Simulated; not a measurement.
# Mg4Sn4Sr4, r2SCAN: a self-consistent calculation at fixed positions

Program: an electronic-structure code (development build), plane waves with its own PAW datasets. The cell is a known structure type with other elements put in, at an estimated volume, with no exact symmetry. It was generated, and needn't be a real material.

## Input

Lengths are in Å, energies in eV and positions fractional. Keys for the starting density, mixing and convergence are left out.

```yaml
crystal:
  lattice:
    - [8.12352797, 0.0202387, 0.01768033]
    - [0.01217292, 4.74022127, 0.0489498]
    - [0.01891217, 0.0870552, 8.71102623]
  atoms:
    - { symbol: Mg, position: [0.660761, 0.296924, 0.079379] }
    - { symbol: Mg, position: [0.839778, 0.660184, 0.533535] }
    - { symbol: Mg, position: [0.097878, 0.281671, 0.416842] }
    - { symbol: Mg, position: [0.358322, 0.722024, 0.954475] }
    - { symbol: Sn, position: [0.28724, 0.20837, 0.099632] }
    - { symbol: Sn, position: [0.22444, 0.805927, 0.584027] }
    - { symbol: Sn, position: [0.744304, 0.254423, 0.420789] }
    - { symbol: Sn, position: [0.675037, 0.781347, 0.941143] }
    - { symbol: Sr, position: [0.491389, 0.196551, 0.711025] }
    - { symbol: Sr, position: [0.954395, 0.698929, 0.198087] }
    - { symbol: Sr, position: [0.981803, 0.235959, 0.845858] }
    - { symbol: Sr, position: [0.509895, 0.696664, 0.298548] }
kpoints:
  mp_grid: { grid: [3, 4, 2], shift: [0.5, 0.0, 0.0] }
magnetization:
  spin_polarized: false
scf:
  occupations: { method: fermi_dirac, width: 0.0334 }
  lower_state_search: "off"
hamiltonian:
  pseudopotentials: { kind: paw }
  xc: r2scan
basis:
  ecutwfc: 500
```

## Result

- Free energy: -46084.3356 eV per cell, -3840.3613 eV per atom (its zero depends on the PAW datasets)
- Energy extrapolated to zero smearing: -46084.3343 eV per cell
- Valence electrons: 136
- k-points at the start of the run: 14
- Spin: not polarised

Electrons near each atom are the smooth valence density's integral over a sphere (radii in Å: Mg 1.40, Sn 1.40, Sr 1.40). The spheres may overlap, only waves up to 11 Å⁻¹ are summed, and the values aren't ionic charges.

| Atom | Electrons |
|---|---|
| Mg 1 | 9.12 |
| Mg 2 | 9.13 |
| Mg 3 | 8.92 |
| Mg 4 | 9.08 |
| Sn 5 | 12.42 |
| Sn 6 | 12.32 |
| Sn 7 | 12.60 |
| Sn 8 | 12.58 |
| Sr 9 | 8.07 |
| Sr 10 | 8.10 |
| Sr 11 | 8.00 |
| Sr 12 | 8.12 |

Long-wave Fourier components of the smooth valence density, as the integral over the cell of the density times exp(-iG·r), in electrons:

| h k l | d, Å | Re | Im |
|---|---|---|---|
| 0 0 1 | 8.710 | 2.96 | -8.15 |
| 1 0 0 | 8.123 | -5.91 | 5.68 |
| 1 0 1 | 5.953 | -13.4 | -3.43 |
| 1 0 -1 | 5.928 | -22.8 | 0.41 |
| 0 1 0 | 4.739 | -3.07 | -1.69 |
| 0 0 2 | 4.355 | 26.5 | 0.84 |
| 0 1 1 | 4.199 | -5.27 | 9.32 |
| 0 1 -1 | 4.128 | 11.8 | -6.90 |
| 1 1 0 | 4.103 | -1.92 | -13.5 |
| 1 -1 0 | 4.085 | -5.61 | -4.40 |
| 2 0 0 | 4.062 | -17.7 | -2.72 |
| 1 0 2 | 3.845 | -16.0 | 8.35 |
| 1 0 -2 | 3.831 | 17.2 | 1.21 |
| 1 1 1 | 3.740 | -8.63 | 2.82 |

This state isn't known to be the ground state.
